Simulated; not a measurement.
# S8Mo6Yb, PBE: a self-consistent calculation at fixed positions

Program: an electronic-structure code (development build), plane waves with its own PAW datasets. The cell is strained, with displaced atoms. It was generated, and needn't be a real material.

## Input

Lengths are in Å, energies in eV and positions fractional. Keys for the starting density, mixing and convergence are left out.

```yaml
crystal:
  lattice:
    - [6.683836, 0.001112, -0.060637]
    - [0.074131, 6.658213, -0.033493]
    - [0.012402, 0.039139, 6.807098]
  atoms:
    - { symbol: S, position: [0.238994, 0.251337, 0.234868] }
    - { symbol: S, position: [0.770315, 0.754843, 0.766875] }
    - { symbol: S, position: [0.371211, 0.12648, 0.75992] }
    - { symbol: S, position: [0.745687, 0.378191, 0.13038] }
    - { symbol: S, position: [0.133535, 0.757407, 0.372576] }
    - { symbol: S, position: [0.623712, 0.869027, 0.259724] }
    - { symbol: S, position: [0.247827, 0.621528, 0.865929] }
    - { symbol: S, position: [0.879169, 0.258756, 0.628879] }
    - { symbol: Mo, position: [0.216373, 0.424564, 0.576676] }
    - { symbol: Mo, position: [0.569556, 0.230246, 0.432582] }
    - { symbol: Mo, position: [0.425312, 0.55343, 0.225972] }
    - { symbol: Mo, position: [0.769365, 0.58908, 0.442826] }
    - { symbol: Mo, position: [0.436316, 0.769324, 0.594522] }
    - { symbol: Mo, position: [0.603873, 0.429253, 0.769504] }
    - { symbol: Yb, position: [0.988511, 0.993961, 0.007541] }
kpoints:
  mp_grid: { grid: [3, 3, 3], shift: [0.5, 0.0, 0.0] }
magnetization:
  spin_polarized: false
scf:
  occupations: { method: fermi_dirac, width: 0.0487 }
  lower_state_search: "off"
hamiltonian:
  pseudopotentials: { kind: paw }
  xc: pbe
basis:
  ecutwfc: 420
```

## Result

- Free energy: -50759.5775 eV per cell, -3383.9718 eV per atom (its zero depends on the PAW datasets)
- Energy extrapolated to zero smearing: -50759.5255 eV per cell
- Valence electrons: 156
- k-points at the start of the run: 14
- Spin: not polarised

Electrons near each atom are the smooth valence density's integral over a sphere (radii in Å: S 1.32, Mo 1.40, Yb 1.40). The spheres may overlap, only waves up to 11 Å⁻¹ are summed, and the values aren't ionic charges.

| Atom | Electrons |
|---|---|
| S 1 | 5.41 |
| S 2 | 5.48 |
| S 3 | 5.34 |
| S 4 | 5.40 |
| S 5 | 5.36 |
| S 6 | 5.42 |
| S 7 | 5.43 |
| S 8 | 5.52 |
| Mo 9 | 12.67 |
| Mo 10 | 12.69 |
| Mo 11 | 12.71 |
| Mo 12 | 12.78 |
| Mo 13 | 12.70 |
| Mo 14 | 12.79 |
| Yb 15 | 21.90 |

Long-wave Fourier components of the smooth valence density, as the integral over the cell of the density times exp(-iG·r), in electrons:

| h k l | d, Å | Re | Im |
|---|---|---|---|
| 0 0 1 | 6.807 | -17.8 | 2.30 |
| 1 0 0 | 6.684 | -16.4 | 3.62 |
| 0 1 0 | 6.658 | -19.4 | 0.61 |
| 1 0 -1 | 4.786 | 26.3 | 0.29 |
| 0 1 1 | 4.762 | 29.4 | -1.53 |
| 0 1 -1 | 4.758 | 26.6 | 1.92 |
| 1 0 1 | 4.752 | 28.4 | -0.18 |
| 1 1 0 | 4.744 | 28.7 | 0.99 |
| 1 -1 0 | 4.691 | 25.5 | -0.58 |
| 1 1 -1 | 3.900 | 20.9 | 3.83 |
| 1 1 1 | 3.884 | 30.8 | 0.46 |
| 1 -1 -1 | 3.873 | 23.0 | 4.70 |
| 1 -1 1 | 3.852 | 23.6 | -3.52 |
| 0 0 2 | 3.404 | 7.97 | -4.30 |

This state isn't known to be the ground state.
